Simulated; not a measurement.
# O6Ti2Re2, PBE: a self-consistent calculation at fixed positions

Program: an electronic-structure code (development build), plane waves with its own PAW datasets. The cell is a known structure type with other elements put in, then strained and with its atoms displaced. It was generated, and needn't be a real material.

## Input

Lengths are in Å, energies in eV and positions fractional. Keys for the starting density, mixing and convergence are left out.

```yaml
crystal:
  lattice:
    - [2.35778, -4.559485, -0.114771]
    - [-0.038211, 2.766413, -4.094719]
    - [3.136529, 4.524967, 0.141459]
  atoms:
    - { symbol: O, position: [0.483666, 0.711179, 0.633225] }
    - { symbol: O, position: [0.278637, 0.149025, 0.624573] }
    - { symbol: O, position: [0.858382, 0.520649, 0.627369] }
    - { symbol: O, position: [0.51735, 0.298835, 0.354016] }
    - { symbol: O, position: [0.72694, 0.884703, 0.357685] }
    - { symbol: O, position: [0.134111, 0.477047, 0.36832] }
    - { symbol: Ti, position: [0.144178, 0.844915, 0.473427] }
    - { symbol: Ti, position: [0.855533, 0.166331, 0.544521] }
    - { symbol: Re, position: [0.355009, 0.669871, 0.043604] }
    - { symbol: Re, position: [0.661231, 0.344596, 0.958325] }
kpoints:
  mp_grid: { grid: [4, 4, 4], shift: [0.5, 0.5, 0.5] }
magnetization:
  spin_polarized: false
scf:
  occupations: { method: fermi_dirac }
  lower_state_search: "off"
hamiltonian:
  pseudopotentials: { kind: paw }
  xc: pbe
basis:
  ecutwfc: 420
```

## Result

- Free energy: -30131.2427 eV per cell, -3013.1243 eV per atom (its zero depends on the PAW datasets)
- Energy extrapolated to zero smearing: -30131.1817 eV per cell
- Valence electrons: 90
- k-points at the start of the run: 32
- Spin: not polarised

Electrons near each atom are the smooth valence density's integral over a sphere (radii in Å: O 0.95, Ti 1.40, Re 1.40). The spheres may overlap, only waves up to 11 Å⁻¹ are summed, and the values aren't ionic charges.

| Atom | Electrons |
|---|---|
| O 1 | 5.74 |
| O 2 | 5.85 |
| O 3 | 5.82 |
| O 4 | 5.76 |
| O 5 | 5.84 |
| O 6 | 5.79 |
| Ti 7 | 12.94 |
| Ti 8 | 12.82 |
| Re 9 | 13.51 |
| Re 10 | 13.47 |

Long-wave Fourier components of the smooth valence density, as its integral over the cell times exp(-iG·r), in electrons:

| h k l | d, Å | Re | Im |
|---|---|---|---|
| 0 0 1 | 4.686 | -17.4 | 0.15 |
| 1 0 0 | 4.248 | -6.46 | 0.85 |
| 0 1 0 | 4.170 | -7.62 | -0.51 |
| 1 -1 -1 | 4.139 | -9.81 | 0.48 |
| 1 0 -1 | 3.837 | -13.7 | 0.11 |
| 1 -1 0 | 3.691 | -11.3 | 0.31 |
| 0 1 1 | 3.639 | -9.89 | 0.79 |
| 0 1 -1 | 2.767 | -14.5 | 0.97 |
| 1 0 1 | 2.732 | -17.1 | 1.38 |
| 1 -1 -2 | 2.727 | -16.5 | -1.28 |
| 2 -1 -1 | 2.564 | 14.9 | 0.43 |
| 1 1 0 | 2.561 | 16.4 | -1.21 |
| 1 -2 -1 | 2.470 | 15.1 | 1.24 |
| 1 0 -2 | 2.414 | 5.45 | -0.74 |

This state isn't known to be the ground state.
